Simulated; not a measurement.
# Pd3Be, PBEsol: a self-consistent calculation at fixed positions

Program: an electronic-structure code (development build), plane waves with its own PAW datasets. The cell is a known structure type with other elements put in, at an estimated volume. It was generated, and needn't be a real material.

## Input

Lengths are in Å, energies in eV and positions fractional. Keys for the starting density, mixing and convergence are left out.

```yaml
crystal:
  lattice:
    - [0.0, 3.71300028, 0.0]
    - [3.71300028, 0.0, 0.0]
    - [1.85649963, 1.85649963, -3.81730853]
  atoms:
    - { symbol: Pd, position: [0.75, 0.25, 0.5], spin: 1, spin_axis: [-0.46217, -0.76558, -0.44753] }
    - { symbol: Pd, position: [0.25, 0.75, 0.5], spin: 1, spin_axis: [-0.67835, 0.45085, -0.58015] }
    - { symbol: Be, position: [0.0, 0.0, 0.0] }
    - { symbol: Pd, position: [0.5, 0.5, 0.0], spin: 1, spin_axis: [-0.5427, 0.08011, -0.8361] }
kpoints:
  mp_grid: { grid: [5, 5, 5], shift: [0.0, 0.0, 0.5] }
magnetization:
  noncollinear: true
  spin_orbit: false
scf:
  occupations: { method: gaussian, width: 0.0531 }
hamiltonian:
  pseudopotentials: { kind: paw }
  xc: pbesol
basis:
  ecutwfc: 420
```

## Result

- Free energy: -20811.0379 eV per cell, -5202.7595 eV per atom (its zero depends on the PAW datasets)
- Energy extrapolated to zero smearing: -20811.0346 eV per cell
- Valence electrons: 56
- k-points at the start of the run: 24
- Spin: spinor wavefunctions, with every site's spin moment under 0.01 μB

Electrons near each atom are the smooth valence density's integral over a sphere (radii in Å: Pd 1.40, Be 1.31). The spheres may overlap, only waves up to 11 Å⁻¹ are summed, and the values aren't ionic charges.

| Atom | Electrons |
|---|---|
| Pd 1 | 17.53 |
| Pd 2 | 17.53 |
| Be 3 | 1.74 |
| Pd 4 | 17.51 |

Long-wave Fourier components of the smooth valence density, as its integral over the cell times exp(-iG·r), in electrons:

| h k l | d, Å | Re | Im |
|---|---|---|---|
| 0 0 1 | 3.817 | -12.7 | 0.00 |
| 0 1 0 | 3.339 | -11.9 | 0.00 |
| 0 1 1 | 3.339 | -11.9 | 0.00 |
| 1 0 0 | 3.339 | -11.9 | 0.00 |
| 1 0 1 | 3.339 | -11.9 | 0.00 |
| 1 -1 0 | 2.626 | -10.0 | 0.00 |
| 1 1 1 | 2.626 | -10.0 | 0.00 |
| 1 1 0 | 2.163 | 24.8 | 0.00 |
| 1 1 2 | 2.163 | 24.8 | 0.00 |
| 1 -1 1 | 2.163 | 24.8 | 0.00 |
| 1 -1 -1 | 2.163 | 24.8 | 0.00 |
| 0 1 2 | 2.099 | -7.88 | 0.00 |
| 0 1 -1 | 2.099 | -7.88 | 0.00 |
| 1 0 2 | 2.099 | -7.88 | 0.00 |

This state isn't known to be the ground state.
